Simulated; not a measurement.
# Dy2Cs2Se6Zn2, r2SCAN: a self-consistent calculation at fixed positions

Program: an electronic-structure code (development build), plane waves with its own PAW datasets. The cell is strained, with displaced atoms. It was generated, and needn't be a real material.

## Input

Lengths are in Å, energies in eV and positions fractional. Keys for the starting density, mixing and convergence are left out.

```yaml
crystal:
  lattice:
    - [4.096961, 0.015402, 0.008551]
    - [2.019067, -7.839507, -0.051878]
    - [-0.022598, -0.07771, -10.726735]
  atoms:
    - { symbol: Dy, position: [0.013247, 0.00193, 0.994272] }
    - { symbol: Dy, position: [0.977539, 0.990547, 0.502845] }
    - { symbol: Cs, position: [0.742974, 0.515398, 0.748565] }
    - { symbol: Cs, position: [0.27913, 0.48276, 0.254229] }
    - { symbol: Se, position: [0.378848, 0.228693, 0.942842] }
    - { symbol: Se, position: [0.613717, 0.771279, 0.443788] }
    - { symbol: Se, position: [0.621318, 0.77646, 0.065437] }
    - { symbol: Se, position: [0.370128, 0.225489, 0.555443] }
    - { symbol: Se, position: [0.055457, 0.898742, 0.756265] }
    - { symbol: Se, position: [0.925547, 0.119709, 0.244862] }
    - { symbol: Zn, position: [0.442814, 0.083002, 0.73705] }
    - { symbol: Zn, position: [0.541835, 0.923937, 0.250189] }
kpoints:
  mp_grid: { grid: [5, 3, 2], shift: [0.5, 0.5, 0.5] }
magnetization:
  spin_polarized: false
scf:
  occupations: { method: fermi_dirac }
  lower_state_search: standard
hamiltonian:
  pseudopotentials: { kind: paw }
  xc: r2scan
basis:
  ecutwfc: 500
```

## Result

- Free energy: -72137.4831 eV per cell, -6011.4569 eV per atom (its zero depends on the PAW datasets)
- Energy extrapolated to zero smearing: -72137.2320 eV per cell
- Valence electrons: 178
- k-points at the start of the run: 15
- Spin: not polarised

Electrons near each atom are the smooth valence density's integral over a sphere (radii in Å: Dy 1.40, Cs 1.40, Se 1.40, Zn 1.40). The spheres may overlap, only waves up to 11 Å⁻¹ are summed, and the values aren't ionic charges.

| Atom | Electrons |
|---|---|
| Dy 1 | 17.88 |
| Dy 2 | 17.85 |
| Cs 3 | 6.68 |
| Cs 4 | 6.69 |
| Se 5 | 15.17 |
| Se 6 | 15.22 |
| Se 7 | 15.20 |
| Se 8 | 15.25 |
| Se 9 | 15.25 |
| Se 10 | 15.15 |
| Zn 11 | 11.51 |
| Zn 12 | 11.44 |

Long-wave Fourier components of the smooth valence density, as its integral over the cell times exp(-iG·r), in electrons:

| h k l | d, Å | Re | Im |
|---|---|---|---|
| 0 0 1 | 10.726 | -0.51 | 0.14 |
| 0 1 0 | 7.846 | 73.4 | -1.05 |
| 0 1 1 | 6.377 | 11.6 | 0.41 |
| 0 1 -1 | 6.290 | -10.8 | -2.71 |
| 0 0 2 | 5.363 | 14.2 | -1.60 |
| 0 1 2 | 4.457 | 9.00 | -0.12 |
| 0 1 -2 | 4.398 | 10.1 | 2.64 |
| 1 0 0 | 3.971 | -3.21 | 0.53 |
| 1 1 0 | 3.957 | -5.14 | 0.19 |
| 0 2 0 | 3.923 | 4.51 | 0.80 |
| 1 0 -1 | 3.733 | -17.6 | -5.19 |
| 1 0 1 | 3.715 | 21.2 | 0.83 |
| 1 1 -1 | 3.713 | 14.9 | -3.28 |
| 1 1 1 | 3.712 | -10.9 | -2.40 |

This state isn't known to be the ground state.
